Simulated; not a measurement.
# Ca4C6Sc2H2, a composed functional: a self-consistent calculation at fixed positions

Program: an electronic-structure code (development build), plane waves with its own PAW datasets. The cell is a slab in vacuum. It was generated, and needn't be a real material.

## Input

Lengths are in Å, energies in eV and positions fractional. Keys for the starting density, mixing and convergence are left out.

```yaml
crystal:
  lattice:
    - [6.889937, 0.0, 0.0]
    - [0.078445, 3.83504, 0.0]
    - [0.0, 0.0, 14.557621]
  atoms:
    - { symbol: Ca, position: [0.637343, 0.49867, 0.342318] }
    - { symbol: Ca, position: [0.15453, 0.524946, 0.392293] }
    - { symbol: Ca, position: [0.285004, 0.516396, 0.17741] }
    - { symbol: Ca, position: [0.819583, 0.498876, 0.113214] }
    - { symbol: C, position: [0.129332, 0.002322, 0.085913] }
    - { symbol: C, position: [0.613147, 0.002699, 0.193242] }
    - { symbol: C, position: [0.823831, 0.046151, 0.407709] }
    - { symbol: C, position: [0.315684, 0.025803, 0.319861] }
    - { symbol: C, position: [0.489605, 0.022552, 0.248423] }
    - { symbol: C, position: [0.9882, 0.030805, 0.038473] }
    - { symbol: Sc, position: [0.971433, 0.038324, 0.255394] }
    - { symbol: Sc, position: [0.492487, 0.98958, 0.032281] }
    - { symbol: H, position: [0.967394, 0.526615, 0.257733] }
    - { symbol: H, position: [0.477773, 0.500095, 0.027503] }
kpoints:
  mp_grid: { grid: [3, 5, 1], shift: [0.0, 0.0, 0.0] }
magnetization:
  spin_polarized: false
scf:
  occupations: { method: fermi_dirac, width: 0.0179 }
  lower_state_search: "off"
hamiltonian:
  pseudopotentials: { kind: paw }
  xc:
    exchange: { pbe: { weight: 1.0, kappa: 0.636, mu: 0.2118 } }
    correlation: pbesol
basis:
  ecutwfc: 420
```

## Result

- Free energy: -13065.5519 eV per cell, -933.2537 eV per atom (its zero depends on the PAW datasets)
- Energy extrapolated to zero smearing: -13065.5431 eV per cell
- Valence electrons: 88
- k-points at the start of the run: 8
- Spin: not polarised

Electrons near each atom are the smooth valence density's integral over a sphere (radii in Å: Ca 1.40, C 1.06, Sc 1.40, H 0.66). The spheres may overlap, only waves up to 11 Å⁻¹ are summed, and the values aren't ionic charges.

| Atom | Electrons |
|---|---|
| Ca 1 | 8.63 |
| Ca 2 | 8.56 |
| Ca 3 | 8.67 |
| Ca 4 | 8.67 |
| C 5 | 4.43 |
| C 6 | 4.53 |
| C 7 | 3.33 |
| C 8 | 3.74 |
| C 9 | 4.68 |
| C 10 | 4.33 |
| Sc 11 | 9.85 |
| Sc 12 | 9.59 |
| H 13 | 0.72 |
| H 14 | 0.70 |

Long-wave Fourier components of the smooth valence density, as its integral over the cell times exp(-iG·r), in electrons:

| h k l | d, Å | Re | Im |
|---|---|---|---|
| 0 0 1 | 14.558 | 13.3 | -59.4 |
| 0 0 2 | 7.279 | -8.84 | -3.53 |
| 1 0 0 | 6.888 | 1.11 | 0.17 |
| 1 0 1 | 6.227 | -5.63 | -2.13 |
| 1 0 -1 | 6.227 | -5.22 | 3.50 |
| 1 0 2 | 5.003 | -2.61 | 1.79 |
| 1 0 -2 | 5.003 | -3.48 | -0.12 |
| 0 0 3 | 4.853 | 11.6 | -12.3 |
| 1 0 3 | 3.967 | -4.40 | 0.14 |
| 1 0 -3 | 3.967 | -6.77 | 3.43 |
| 0 1 0 | 3.835 | 3.93 | -2.05 |
| 0 1 1 | 3.708 | 7.34 | 0.47 |
| 0 1 -1 | 3.708 | 11.1 | 0.27 |
| 0 0 4 | 3.639 | -3.97 | -7.43 |

This state isn't known to be the ground state.
